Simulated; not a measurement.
# Sc2Co2Si2, PBE: a self-consistent calculation at fixed positions

Program: an electronic-structure code (development build), plane waves with its own PAW datasets. The cell is a known structure type with other elements put in, then strained and with its atoms displaced. It was generated, and needn't be a real material.

## Input

Lengths are in Å, energies in eV and positions fractional. Keys for the starting density, mixing and convergence are left out.

```yaml
crystal:
  lattice:
    - [0.003704, 3.76306, 0.0016]
    - [3.796777, 0.003704, 0.015856]
    - [1.871112, 1.880444, -6.965274]
  atoms:
    - { symbol: Sc, position: [0.50396, 0.980209, 0.985586] }
    - { symbol: Sc, position: [0.97859, 0.471768, 0.992278] }
    - { symbol: Co, position: [0.374931, 0.333981, 0.319921] }
    - { symbol: Co, position: [0.68042, 0.628262, 0.66891] }
    - { symbol: Si, position: [0.105146, 0.126473, 0.78046] }
    - { symbol: Si, position: [0.868129, 0.875557, 0.234634] }
kpoints:
  mp_grid: { grid: [5, 5, 3], shift: [0.0, 0.5, 0.5] }
magnetization:
  spin_polarized: false
scf:
  occupations: { method: fermi_dirac }
  lower_state_search: "off"
hamiltonian:
  pseudopotentials: { kind: paw }
  xc: pbe
basis:
  ecutwfc: 420
```

## Result

- Free energy: -15791.5402 eV per cell, -2631.9234 eV per atom (its zero depends on the PAW datasets)
- Energy extrapolated to zero smearing: -15791.4268 eV per cell
- Valence electrons: 64
- k-points at the start of the run: 38
- Spin: not polarised

Electrons near each atom are the smooth valence density's integral over a sphere (radii in Å: Sc 1.40, Co 1.39, Si 1.40). The spheres may overlap, only waves up to 11 Å⁻¹ are summed, and the values aren't ionic charges.

| Atom | Electrons |
|---|---|
| Sc 1 | 10.31 |
| Sc 2 | 10.33 |
| Co 3 | 16.23 |
| Co 4 | 16.22 |
| Si 5 | 3.73 |
| Si 6 | 3.45 |

Long-wave Fourier components of the smooth valence density, as its integral over the cell times exp(-iG·r), in electrons:

| h k l | d, Å | Re | Im |
|---|---|---|---|
| 0 0 1 | 6.974 | 5.81 | 0.81 |
| 0 1 0 | 3.671 | -14.0 | -2.43 |
| 0 1 1 | 3.656 | -9.04 | -2.10 |
| 1 0 0 | 3.634 | -13.1 | 4.15 |
| 1 0 1 | 3.632 | -10.1 | 2.77 |
| 0 0 2 | 3.487 | -4.53 | 1.21 |
| 0 1 -1 | 2.953 | 23.4 | 1.36 |
| 0 1 2 | 2.929 | 23.6 | 4.98 |
| 1 0 -1 | 2.926 | 23.1 | -4.06 |
| 1 0 2 | 2.924 | 23.7 | -2.10 |
| 1 1 1 | 2.675 | 13.6 | -3.59 |
| 1 -1 0 | 2.670 | 12.5 | -5.55 |
| 1 1 0 | 2.503 | -17.1 | -1.83 |
| 1 -1 1 | 2.498 | -19.7 | 2.74 |

This state isn't known to be the ground state.
